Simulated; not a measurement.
# Zr3Ag3Ge3, PBE: a self-consistent calculation at fixed positions

Program: an electronic-structure code (development build), plane waves with its own PAW datasets. The cell is a known structure type with other elements put in, then strained and with its atoms displaced. It was generated, and needn't be a real material.

## Input

Lengths are in Å, energies in eV and positions fractional. Keys for the starting density, mixing and convergence are left out.

```yaml
crystal:
  lattice:
    - [3.320272, 5.788213, -0.192577]
    - [-3.201497, 5.719639, -0.091829]
    - [-0.061726, -0.100603, 3.974997]
  atoms:
    - { symbol: Zr, position: [0.575048, 0.429755, 0.500362] }
    - { symbol: Zr, position: [0.447624, 0.00616, 0.50484] }
    - { symbol: Zr, position: [0.981667, 0.557698, 0.489894] }
    - { symbol: Ag, position: [0.241319, 0.74971, 0.99863] }
    - { symbol: Ag, position: [0.759502, 0.011446, 0.032538] }
    - { symbol: Ag, position: [0.003407, 0.245818, 0.020811] }
    - { symbol: Ge, position: [0.663741, 0.662374, 0.028519] }
    - { symbol: Ge, position: [0.347632, 0.326836, 0.014429] }
    - { symbol: Ge, position: [0.003017, 0.009865, 0.51229] }
kpoints:
  mp_grid: { grid: [3, 3, 5], shift: [0.5, 0.0, 0.5] }
magnetization:
  spin_polarized: false
scf:
  occupations: { method: fermi_dirac }
  lower_state_search: "off"
hamiltonian:
  pseudopotentials: { kind: paw }
  xc: pbe
basis:
  ecutwfc: 420
```

## Result

- Free energy: -48209.9163 eV per cell, -5356.6574 eV per atom (its zero depends on the PAW datasets)
- Energy extrapolated to zero smearing: -48209.8220 eV per cell
- Valence electrons: 135
- k-points at the start of the run: 23
- Spin: not polarised

Electrons near each atom are the smooth valence density's integral over a sphere (radii in Å: Zr 1.40, Ag 1.40, Ge 1.40). The spheres may overlap, only waves up to 11 Å⁻¹ are summed, and the values aren't ionic charges.

| Atom | Electrons |
|---|---|
| Zr 1 | 10.17 |
| Zr 2 | 10.14 |
| Zr 3 | 10.14 |
| Ag 4 | 18.48 |
| Ag 5 | 18.51 |
| Ag 6 | 18.56 |
| Ge 7 | 13.52 |
| Ge 8 | 13.52 |
| Ge 9 | 13.43 |

Long-wave Fourier components of the smooth valence density, as its integral over the cell times exp(-iG·r), in electrons:

| h k l | d, Å | Re | Im |
|---|---|---|---|
| 1 1 0 | 5.748 | 11.0 | -0.88 |
| 1 0 0 | 5.719 | 9.37 | 2.28 |
| 0 1 0 | 5.623 | 9.14 | -3.45 |
| 0 0 1 | 3.970 | 31.6 | -7.23 |
| 1 1 -1 | 3.345 | 1.59 | -0.12 |
| 1 0 -1 | 3.342 | -4.54 | -1.49 |
| 2 1 0 | 3.332 | 11.7 | -18.3 |
| 1 2 0 | 3.275 | 12.1 | 17.3 |
| 1 -1 0 | 3.259 | 9.74 | 14.5 |
| 0 1 1 | 3.246 | -2.36 | 0.13 |
| 0 1 -1 | 3.240 | -0.14 | 0.13 |
| 1 1 1 | 3.193 | 2.06 | 3.89 |
| 1 0 1 | 3.186 | 2.72 | -1.92 |
| 2 2 0 | 2.874 | 1.73 | 3.05 |

This state isn't known to be the ground state.
